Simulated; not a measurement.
# CaAl2Ge2, PBE: a self-consistent calculation at fixed positions

Program: an electronic-structure code (development build), plane waves with its own PAW datasets. The cell is strained, with displaced atoms. It was generated, and needn't be a real material.

## Input

Lengths are in Å, energies in eV and positions fractional. Keys for the starting density, mixing and convergence are left out.

```yaml
crystal:
  lattice:
    - [4.070306, -0.051277, -0.057913]
    - [-2.07956, 3.577306, 0.003126]
    - [-0.09953, -0.051261, 7.223703]
  atoms:
    - { symbol: Ca, position: [0.036717, 0.994553, 0.969407] }
    - { symbol: Al, position: [0.28938, 0.665305, 0.64732] }
    - { symbol: Al, position: [0.652444, 0.35123, 0.391032] }
    - { symbol: Ge, position: [0.39897, 0.677476, 0.221143] }
    - { symbol: Ge, position: [0.749615, 0.422112, 0.688874] }
kpoints:
  mp_grid: { grid: [5, 5, 3], shift: [0.0, 0.0, 0.0] }
magnetization:
  spin_polarized: false
scf:
  occupations: { method: fermi_dirac }
  lower_state_search: "off"
hamiltonian:
  pseudopotentials: { kind: paw }
  xc: pbe
basis:
  ecutwfc: 420
```

## Result

- Free energy: -11480.1884 eV per cell, -2296.0377 eV per atom (its zero depends on the PAW datasets)
- Energy extrapolated to zero smearing: -11480.1644 eV per cell
- Valence electrons: 44
- k-points at the start of the run: 38
- Spin: not polarised

Electrons near each atom are the smooth valence density's integral over a sphere (radii in Å: Ca 1.40, Al 1.40, Ge 1.40). The spheres may overlap, only waves up to 11 Å⁻¹ are summed, and the values aren't ionic charges.

| Atom | Electrons |
|---|---|
| Ca 1 | 8.49 |
| Al 2 | 2.68 |
| Al 3 | 2.30 |
| Ge 4 | 13.03 |
| Ge 5 | 13.69 |

Long-wave Fourier components of the smooth valence density, as its integral over the cell times exp(-iG·r), in electrons:

| h k l | d, Å | Re | Im |
|---|---|---|---|
| 0 0 1 | 7.221 | 2.95 | 1.28 |
| 0 0 2 | 3.611 | -11.9 | -8.85 |
| 1 -1 0 | 3.569 | -1.66 | -0.88 |
| 0 1 0 | 3.550 | -8.73 | 4.83 |
| 1 0 0 | 3.492 | -2.99 | 2.80 |
| 1 -1 -1 | 3.222 | -10.2 | 5.70 |
| 0 1 -1 | 3.205 | -3.65 | 6.56 |
| 1 0 -1 | 3.183 | 18.6 | -15.5 |
| 1 -1 1 | 3.178 | 25.0 | 2.02 |
| 0 1 1 | 3.168 | 21.2 | 0.85 |
| 1 0 1 | 3.105 | -9.65 | 2.90 |
| 1 -1 -2 | 2.561 | 10.4 | -9.03 |
| 0 1 -2 | 2.551 | 13.6 | -12.9 |
| 1 0 -2 | 2.551 | 6.48 | -6.54 |

This state isn't known to be the ground state.
